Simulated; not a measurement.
# BiSe, a composed functional: a self-consistent calculation at fixed positions

Program: an electronic-structure code (development build), plane waves with its own PAW datasets. The cell matches entry 9008603 of the Crystallography Open Database, at 1.045 times its volume per atom.

## Input

Lengths are in Å, energies in eV and positions fractional. Keys for the starting density, mixing and convergence are left out.

```yaml
crystal:
  lattice:
    - [0.0, 3.039151, 3.039151]
    - [3.039151, 0.0, 3.039151]
    - [3.039151, 3.039151, 0.0]
  atoms:
    - { symbol: Bi, position: [0.0, 0.0, 0.0] }
    - { symbol: Se, position: [0.5, 0.5, 0.5] }
kpoints:
  mp_grid: { grid: [3, 3, 3], shift: [0, 0, 0] }
magnetization:
  spin_polarized: false
scf:
  occupations: { method: gaussian, width: 0.0181 }
hamiltonian:
  pseudopotentials: { kind: paw }
  xc: { preset: r2scan0, exx: 0.055 }
basis:
  ecutwfc: 500
```

## Result

The hybrid ran on the mesh above. Its free energy and density were then corrected to a 5×5×5 mesh, by adding the change that an r2SCAN run showed between the two meshes.

- Free energy: -17888.5748 eV per cell, -8944.2874 eV per atom (its zero depends on the PAW datasets)
- Valence electrons: 31
- k-points at the start of the run: 4
- Spin: not polarised

Electrons near each atom are the smooth valence density's integral over a sphere (radii in Å: Bi 1.40, Se 1.40). The spheres may overlap, only waves up to 11 Å⁻¹ are summed, and the values aren't ionic charges.

| Atom | Electrons |
|---|---|
| Bi 1 | 12.69 |
| Se 2 | 14.92 |

Long-wave Fourier components of the smooth valence density, as the integral over the cell of the density times exp(-iG·r), in electrons:

| h k l | d, Å | Re | Im |
|---|---|---|---|
| 0 0 1 | 3.509 | -2.80 | 0.00 |
| 0 1 0 | 3.509 | -2.80 | 0.00 |
| 1 0 0 | 3.509 | -2.80 | 0.00 |
| 1 1 1 | 3.509 | -2.80 | 0.00 |
| 0 1 1 | 3.039 | 18.9 | 0.00 |
| 1 0 1 | 3.039 | 18.9 | 0.00 |
| 1 1 0 | 3.039 | 18.9 | 0.00 |
| 0 1 -1 | 2.149 | 13.3 | 0.00 |
| 1 0 -1 | 2.149 | 13.3 | 0.00 |
| 1 1 2 | 2.149 | 13.3 | 0.00 |
| 1 -1 0 | 2.149 | 13.3 | 0.00 |
| 1 2 1 | 2.149 | 13.3 | 0.00 |
| 2 1 1 | 2.149 | 13.3 | 0.00 |
| 0 1 2 | 1.833 | -3.36 | 0.00 |

This state isn't known to be the ground state.
